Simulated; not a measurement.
# ZnP2K4, revPBE: a self-consistent calculation at fixed positions

Program: an electronic-structure code (development build), plane waves with its own PAW datasets. The cell is strained, with displaced atoms. It was generated, and needn't be a real material.

## Input

Lengths are in Å, energies in eV and positions fractional. Keys for the starting density, mixing and convergence are left out.

```yaml
crystal:
  lattice:
    - [5.611777, 0.008925, 0.03783]
    - [-2.798159, 4.760112, 0.011725]
    - [0.052958, -3.122034, 8.394024]
  atoms:
    - { symbol: Zn, position: [0.986293, 0.983522, 0.999018] }
    - { symbol: P, position: [0.094776, 0.169712, 0.248729] }
    - { symbol: P, position: [0.905511, 0.821922, 0.757282] }
    - { symbol: K, position: [0.366339, 0.765031, 0.169184] }
    - { symbol: K, position: [0.621928, 0.23235, 0.837272] }
    - { symbol: K, position: [0.222921, 0.425263, 0.628397] }
    - { symbol: K, position: [0.811437, 0.601534, 0.373638] }
kpoints:
  mp_grid: { grid: [4, 4, 2], shift: [0.0, 0.0, 0.5] }
magnetization:
  spin_polarized: false
scf:
  occupations: { method: fermi_dirac }
  lower_state_search: "off"
hamiltonian:
  pseudopotentials: { kind: paw }
  xc: revpbe
basis:
  ecutwfc: 420
```

## Result

- Free energy: -11004.7368 eV per cell, -1572.1053 eV per atom (its zero depends on the PAW datasets)
- Energy extrapolated to zero smearing: -11004.7367 eV per cell
- Valence electrons: 58
- k-points at the start of the run: 16
- Spin: not polarised

Electrons near each atom are the smooth valence density's integral over a sphere (radii in Å: Zn 1.40, P 1.39, K 1.40). The spheres may overlap, only waves up to 11 Å⁻¹ are summed, and the values aren't ionic charges.

| Atom | Electrons |
|---|---|
| Zn 1 | 11.81 |
| P 2 | 4.59 |
| P 3 | 4.68 |
| K 4 | 7.86 |
| K 5 | 7.86 |
| K 6 | 7.85 |
| K 7 | 7.86 |

Long-wave Fourier components of the smooth valence density, as its integral over the cell times exp(-iG·r), in electrons:

| h k l | d, Å | Re | Im |
|---|---|---|---|
| 0 0 1 | 8.413 | 8.48 | -0.04 |
| 1 0 0 | 4.771 | 10.6 | 0.13 |
| 1 -1 0 | 4.738 | 9.67 | -0.74 |
| 0 1 -1 | 4.671 | 8.63 | 0.76 |
| 1 -1 1 | 4.518 | 3.62 | 0.09 |
| 1 0 -1 | 4.493 | 5.94 | 2.24 |
| 0 1 0 | 4.476 | 3.24 | 2.06 |
| 0 0 2 | 4.207 | -3.66 | 0.65 |
| 1 0 1 | 3.876 | 0.40 | 0.03 |
| 1 -1 -1 | 3.825 | 1.57 | -0.86 |
| 0 1 -2 | 3.779 | 2.56 | -0.33 |
| 1 -1 2 | 3.498 | 26.3 | -0.30 |
| 0 1 1 | 3.487 | 26.1 | -0.16 |
| 1 0 -2 | 3.463 | 26.9 | 0.34 |

This state isn't known to be the ground state.
